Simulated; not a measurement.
# Cs3In9, revPBE: a self-consistent calculation at fixed positions

Program: an electronic-structure code (development build), plane waves with its own PAW datasets. The cell is a known structure type with other elements put in, at an estimated volume. It was generated, and needn't be a real material.

## Input

Lengths are in Å, energies in eV and positions fractional. Keys for the starting density, mixing and convergence are left out.

```yaml
crystal:
  lattice:
    - [0.0, 6.948737, 0.0]
    - [6.948737, 0.0, 0.0]
    - [3.474369, 3.474369, -8.6025]
  atoms:
    - { symbol: Cs, position: [0.0, 0.0, 0.0] }
    - { symbol: In, position: [0.606, 0.299, 0.788] }
    - { symbol: In, position: [0.701, 0.394, 0.212] }
    - { symbol: In, position: [0.606, 0.913, 0.788] }
    - { symbol: In, position: [0.087, 0.394, 0.212] }
    - { symbol: In, position: [0.5, 0.5, 0.0] }
    - { symbol: In, position: [0.776, 0.562, 0.448] }
    - { symbol: In, position: [0.438, 0.224, 0.552] }
    - { symbol: In, position: [0.776, 0.99, 0.448] }
    - { symbol: In, position: [0.01, 0.224, 0.552] }
    - { symbol: Cs, position: [0.367, 0.867, 0.266] }
    - { symbol: Cs, position: [0.133, 0.633, 0.734] }
kpoints:
  mp_grid: { grid: [3, 3, 2], shift: [0.0, 0.0, 0.5] }
magnetization:
  spin_polarized: false
scf:
  occupations: { method: fermi_dirac, width: 0.0341 }
  lower_state_search: "off"
hamiltonian:
  pseudopotentials: { kind: paw }
  xc: revpbe
basis:
  ecutwfc: 420
```

## Result

- Free energy: -67468.4973 eV per cell, -5622.3748 eV per atom (its zero depends on the PAW datasets)
- Energy extrapolated to zero smearing: -67468.4972 eV per cell
- Valence electrons: 144
- k-points at the start of the run: 6
- Spin: not polarised

Electrons near each atom are the smooth valence density's integral over a sphere (radii in Å: Cs 1.40, In 1.40). The spheres may overlap, only waves up to 11 Å⁻¹ are summed, and the values aren't ionic charges.

| Atom | Electrons |
|---|---|
| Cs 1 | 6.70 |
| In 2 | 11.52 |
| In 3 | 11.52 |
| In 4 | 11.52 |
| In 5 | 11.52 |
| In 6 | 11.54 |
| In 7 | 11.47 |
| In 8 | 11.47 |
| In 9 | 11.47 |
| In 10 | 11.47 |
| Cs 11 | 6.70 |
| Cs 12 | 6.70 |

Long-wave Fourier components of the smooth valence density, as its integral over the cell times exp(-iG·r), in electrons:

| h k l | d, Å | Re | Im |
|---|---|---|---|
| 0 0 1 | 8.602 | -16.0 | 0.00 |
| 0 1 0 | 6.443 | -11.7 | -26.3 |
| 1 0 0 | 6.443 | -11.7 | 26.3 |
| 0 1 1 | 6.443 | -11.7 | 26.3 |
| 1 0 1 | 6.443 | -11.7 | -26.3 |
| 1 1 1 | 4.913 | -0.46 | 0.00 |
| 1 -1 0 | 4.913 | -0.46 | 0.00 |
| 0 1 2 | 4.423 | -10.8 | 4.74 |
| 0 1 -1 | 4.423 | -10.8 | -4.73 |
| 1 0 2 | 4.423 | -10.8 | -4.74 |
| 1 0 -1 | 4.423 | -10.8 | 4.73 |
| 0 0 2 | 4.301 | 1.19 | 0.00 |
| 1 1 0 | 4.267 | 4.11 | 0.00 |
| 1 -1 1 | 4.267 | 4.10 | 0.00 |

This state isn't known to be the ground state.
